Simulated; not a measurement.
# Tm2Ga6, PBE: a self-consistent calculation at fixed positions

Program: an electronic-structure code (development build), plane waves with its own PAW datasets. The cell matches entry 1522288 of the Crystallography Open Database, at 1.013 times its volume per atom.

## Input

Lengths are in Å, energies in eV and positions fractional. Keys for the starting density, mixing and convergence are left out.

```yaml
crystal:
  lattice:
    - [4.20597315, 4.20597315, 0.0]
    - [4.20597315, -4.20597315, 0.0]
    - [0.0, 0.0, 4.20597315]
  atoms:
    - { symbol: Tm, position: [0.0, 0.0, 0.0], spin: 2.0 }
    - { symbol: Tm, position: [0.5, 0.5, 0.0], spin: 2.0 }
    - { symbol: Ga, position: [0.25, 0.75, 0.5] }
    - { symbol: Ga, position: [0.75, 0.25, 0.5] }
    - { symbol: Ga, position: [0.25, 0.25, 0.5] }
    - { symbol: Ga, position: [0.75, 0.75, 0.5] }
    - { symbol: Ga, position: [0.0, 0.5, 0.0] }
    - { symbol: Ga, position: [0.5, 0.0, 0.0] }
kpoints:
  mp_grid: { grid: [3, 3, 4], shift: [0.5, 0.5, 0.5] }
magnetization:
  spin_polarized: true
scf:
  occupations: { method: fermi_dirac }
hamiltonian:
  pseudopotentials: { kind: paw }
  xc: pbe
basis:
  ecutwfc: 420
```

## Result

- Free energy: -48525.1400 eV per cell, -6065.6425 eV per atom (its zero depends on the PAW datasets)
- Energy extrapolated to zero smearing: -48524.9055 eV per cell
- Valence electrons: 124
- k-points at the start of the run: 18 (the crystal's symmetry wasn't imposed)
- Spin: collinear
- Total spin moment of the cell: about 2.4 μB

Electrons near each atom are the smooth valence density's integral over a sphere (radii in Å: Tm 1.40, Ga 1.40). The spheres may overlap, only waves up to 11 Å⁻¹ are summed, and the values aren't ionic charges. The spin moments are the program's own, from other spheres that don't overlap.

| Atom | Electrons | Spin moment, μB |
|---|---|---|
| Tm 1 | 20.98 | 1.30 |
| Tm 2 | 20.98 | 1.32 |
| Ga 3 | 11.95 | -0.02 |
| Ga 4 | 11.95 | -0.02 |
| Ga 5 | 11.95 | -0.02 |
| Ga 6 | 11.95 | -0.02 |
| Ga 7 | 11.96 | -0.02 |
| Ga 8 | 11.96 | -0.02 |

Long-wave Fourier components of the smooth valence density, as its integral over the cell times exp(-iG·r), in electrons:

| h k l | d, Å | Re | Im |
|---|---|---|---|
| 0 0 1 | 4.206 | 15.9 | 0.00 |
| 1 1 0 | 4.206 | 15.9 | 0.00 |
| 1 -1 0 | 4.206 | 15.9 | 0.00 |
| 0 2 0 | 2.974 | 13.1 | 0.00 |
| 1 1 1 | 2.974 | 13.1 | 0.00 |
| 1 1 -1 | 2.974 | 13.1 | 0.00 |
| 1 -1 1 | 2.974 | 13.1 | 0.00 |
| 1 -1 -1 | 2.974 | 13.1 | 0.00 |
| 2 0 0 | 2.974 | 13.1 | 0.00 |
| 0 2 1 | 2.428 | 75.0 | 0.00 |
| 0 2 -1 | 2.428 | 75.0 | 0.00 |
| 2 0 1 | 2.428 | 75.0 | 0.00 |
| 2 0 -1 | 2.428 | 75.0 | 0.00 |
| 0 0 2 | 2.103 | 67.4 | 0.00 |

A later search on this cell and these settings reached a state 2.2 meV per atom lower, so the state above isn't the ground state. An open f shell has many self-consistent states, and a run often ends in a higher one.
